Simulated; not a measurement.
# Pt, PBEsol: a self-consistent calculation at fixed positions

Program: an electronic-structure code (development build), plane waves with its own PAW datasets. The system is an isolated atom, molecule or cluster in a periodic box.

## Input

Lengths are in Å, energies in eV and positions fractional. Keys for the starting density, mixing and convergence are left out.

```yaml
crystal:
  lattice:
    - [10.607634, 0.0, 0.0]
    - [0.0, 9.860737, 0.0]
    - [0.0, 0.0, 10.224314]
  atoms:
    - { symbol: Pt, position: [0.063664, 0.187299, 0.601407] }
kpoints:
  mp_grid: { grid: [1, 1, 1], shift: [0.0, 0.0, 0.0] }
magnetization:
  spin_polarized: false
scf:
  occupations: { method: fermi_dirac }
  lower_state_search: "off"
hamiltonian:
  pseudopotentials: { kind: paw }
  xc: pbesol
basis:
  ecutwfc: 420
```

## Result

- Free energy: -12377.3468 eV per cell, -12377.3468 eV per atom (its zero depends on the PAW datasets)
- Energy extrapolated to zero smearing: -12377.1407 eV per cell
- Valence electrons: 18
- k-points at the start of the run: 1
- Spin: not polarised

Electrons near each atom are the smooth valence density's integral over a sphere (radii in Å: Pt 1.40). The spheres may overlap, only waves up to 11 Å⁻¹ are summed, and the values aren't ionic charges.

| Atom | Electrons |
|---|---|
| Pt 1 | 16.49 |

Long-wave Fourier components of the smooth valence density, as its integral over the cell times exp(-iG·r), in electrons:

| h k l | d, Å | Re | Im |
|---|---|---|---|
| 1 0 0 | 10.608 | 15.8 | -6.69 |
| 0 0 1 | 10.224 | -13.8 | 10.2 |
| 0 1 0 | 9.861 | 6.55 | -15.8 |
| 1 0 1 | 7.362 | -8.34 | 14.1 |
| 1 0 -1 | 7.362 | -15.9 | -3.85 |
| 1 1 0 | 7.222 | -0.10 | -16.3 |
| 1 -1 0 | 7.222 | 11.7 | 11.5 |
| 0 1 1 | 7.098 | 3.92 | 15.8 |
| 0 1 -1 | 7.098 | -14.0 | 8.37 |
| 1 1 1 | 5.899 | 9.36 | 12.5 |
| 1 1 -1 | 5.899 | -9.21 | 12.6 |
| 1 -1 1 | 5.899 | -15.4 | -2.17 |
| 1 -1 -1 | 5.899 | -2.44 | -15.4 |
| 2 0 0 | 5.304 | 10.5 | -10.8 |

This state isn't known to be the ground state.
